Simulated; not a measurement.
# Ru5Lu5, a composed functional: a self-consistent calculation at fixed positions

Program: an electronic-structure code (development build), plane waves with its own PAW datasets. The cell is a slab in vacuum. It was generated, and needn't be a real material.

## Input

Lengths are in Å, energies in eV and positions fractional. Keys for the starting density, mixing and convergence are left out.

```yaml
crystal:
  lattice:
    - [3.558664, 0.0, 0.0]
    - [-0.054865, -3.411389, 0.0]
    - [0.0, 0.0, 32.29100552]
  atoms:
    - { symbol: Ru, position: [0.513881, 0.523785, 0.2632312] }
    - { symbol: Ru, position: [0.544912, 0.470366, 0.37482655] }
    - { symbol: Ru, position: [0.617824, 0.439197, 0.47990577] }
    - { symbol: Ru, position: [0.552463, 0.37871, 0.57652992] }
    - { symbol: Ru, position: [0.648651, 0.338958, 0.68456778] }
    - { symbol: Lu, position: [0.978492, 0.969809, 0.32162006] }
    - { symbol: Lu, position: [0.098102, 0.998889, 0.42760348] }
    - { symbol: Lu, position: [0.102397, 0.925076, 0.52959432] }
    - { symbol: Lu, position: [0.095347, 0.93995, 0.63345607] }
    - { symbol: Lu, position: [0.116235, 0.854287, 0.7367688] }
kpoints:
  mp_grid: { grid: [5, 5, 1], shift: [0.0, 0.5, 0.0] }
magnetization:
  spin_polarized: false
scf:
  occupations: { method: fermi_dirac }
  lower_state_search: "off"
hamiltonian:
  pseudopotentials: { kind: paw }
  xc: { exchange: { pbe: 0.76, rpbe: 0.24 }, correlation: pbesol }
efield:
  axis: 3
  dipole_correction: true
basis:
  ecutwfc: 420
```

## Result

- Free energy: -103189.7481 eV per cell, -10318.9748 eV per atom (its zero depends on the PAW datasets)
- Energy extrapolated to zero smearing: -103189.5305 eV per cell
- Valence electrons: 205
- k-points at the start of the run: 13
- Spin: not polarised

Electrons near each atom are the smooth valence density's integral over a sphere (radii in Å: Ru 1.40, Lu 1.40). The spheres may overlap, only waves up to 11 Å⁻¹ are summed, and the values aren't ionic charges.

| Atom | Electrons |
|---|---|
| Ru 1 | 14.68 |
| Ru 2 | 15.01 |
| Ru 3 | 15.05 |
| Ru 4 | 15.06 |
| Ru 5 | 15.06 |
| Lu 6 | 22.90 |
| Lu 7 | 22.99 |
| Lu 8 | 23.10 |
| Lu 9 | 23.00 |
| Lu 10 | 22.84 |

Long-wave Fourier components of the smooth valence density, as the integral over the cell of the density times exp(-iG·r), in electrons:

| h k l | d, Å | Re | Im |
|---|---|---|---|
| 0 0 1 | 32.291 | -125 | 7.38 |
| 0 0 2 | 16.145 | -6.12 | -0.98 |
| 0 0 3 | 10.764 | 36.6 | -6.24 |
| 0 0 4 | 8.073 | 11.3 | -0.17 |
| 0 0 5 | 6.458 | -23.9 | 7.78 |
| 0 0 6 | 5.382 | -7.37 | -1.07 |
| 0 0 7 | 4.613 | 13.3 | -6.26 |
| 0 0 8 | 4.036 | 6.76 | -7.49 |
| 0 0 9 | 3.588 | -1.06 | 31.5 |
| 1 0 0 | 3.558 | 31.5 | -18.6 |
| 1 0 1 | 3.537 | -5.59 | 24.7 |
| 1 0 -1 | 3.537 | -33.7 | -1.81 |
| 1 0 2 | 3.475 | -7.83 | -0.86 |
| 1 0 -2 | 3.475 | 3.71 | -5.40 |

This state isn't known to be the ground state.
